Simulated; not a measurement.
# In3Rh3Er3, PBE: a self-consistent calculation at fixed positions

Program: an electronic-structure code (development build), plane waves with its own PAW datasets. The cell is a known structure type with other elements put in, at an estimated volume. It was generated, and needn't be a real material.

## Input

Lengths are in Å, energies in eV and positions fractional. Keys for the starting density, mixing and convergence are left out.

```yaml
crystal:
  lattice:
    - [7.571369, 0.0, 0.0]
    - [-3.785685, 6.556999, 0.0]
    - [0.0, 0.0, 3.740556]
  atoms:
    - { symbol: In, position: [0.2642, 0.0, 0.5] }
    - { symbol: In, position: [0.7358, 0.7358, 0.5] }
    - { symbol: In, position: [0.0, 0.2642, 0.5] }
    - { symbol: Rh, position: [0.6667, 0.3333, 0.5] }
    - { symbol: Rh, position: [0.3333, 0.6667, 0.5] }
    - { symbol: Er, position: [0.59722, 0.0, 0.0] }
    - { symbol: Er, position: [0.40278, 0.40278, 0.0] }
    - { symbol: Er, position: [0.0, 0.59722, 0.0] }
    - { symbol: Rh, position: [0.0, 0.0, 0.0] }
kpoints:
  mp_grid: { grid: [3, 3, 5], shift: [0.0, 0.0, 0.0] }
magnetization:
  spin_polarized: false
scf:
  occupations: { method: fermi_dirac }
  lower_state_search: "off"
hamiltonian:
  pseudopotentials: { kind: paw }
  xc: pbe
basis:
  ecutwfc: 420
```

## Result

- Free energy: -72266.2548 eV per cell, -8029.5839 eV per atom (its zero depends on the PAW datasets)
- Energy extrapolated to zero smearing: -72265.4090 eV per cell
- Valence electrons: 156
- k-points at the start of the run: 12
- Spin: not polarised

Electrons near each atom are the smooth valence density's integral over a sphere (radii in Å: In 1.40, Rh 1.40, Er 1.40). The spheres may overlap, only waves up to 11 Å⁻¹ are summed, and the values aren't ionic charges.

| Atom | Electrons |
|---|---|
| In 1 | 11.63 |
| In 2 | 11.64 |
| In 3 | 11.63 |
| Rh 4 | 16.28 |
| Rh 5 | 16.28 |
| Er 6 | 20.07 |
| Er 7 | 20.07 |
| Er 8 | 20.07 |
| Rh 9 | 16.36 |

Long-wave Fourier components of the smooth valence density, as its integral over the cell times exp(-iG·r), in electrons:

| h k l | d, Å | Re | Im |
|---|---|---|---|
| 0 1 0 | 6.557 | -3.29 | 0.00 |
| 1 0 0 | 6.557 | -3.29 | 0.00 |
| 1 -1 0 | 6.557 | -3.31 | 0.00 |
| 1 1 0 | 3.786 | 6.07 | 15.0 |
| 1 -2 0 | 3.786 | 6.07 | 15.0 |
| 2 -1 0 | 3.786 | 6.07 | -15.0 |
| 0 0 1 | 3.741 | 9.99 | 0.00 |
| 0 2 0 | 3.279 | 18.0 | 0.00 |
| 2 0 0 | 3.279 | 18.0 | 0.00 |
| 2 -2 0 | 3.279 | 18.0 | 0.00 |
| 0 1 1 | 3.249 | 6.55 | 0.00 |
| 0 1 -1 | 3.249 | 6.55 | 0.00 |
| 1 0 1 | 3.249 | 6.55 | 0.00 |
| 1 0 -1 | 3.249 | 6.55 | 0.00 |

This state isn't known to be the ground state.
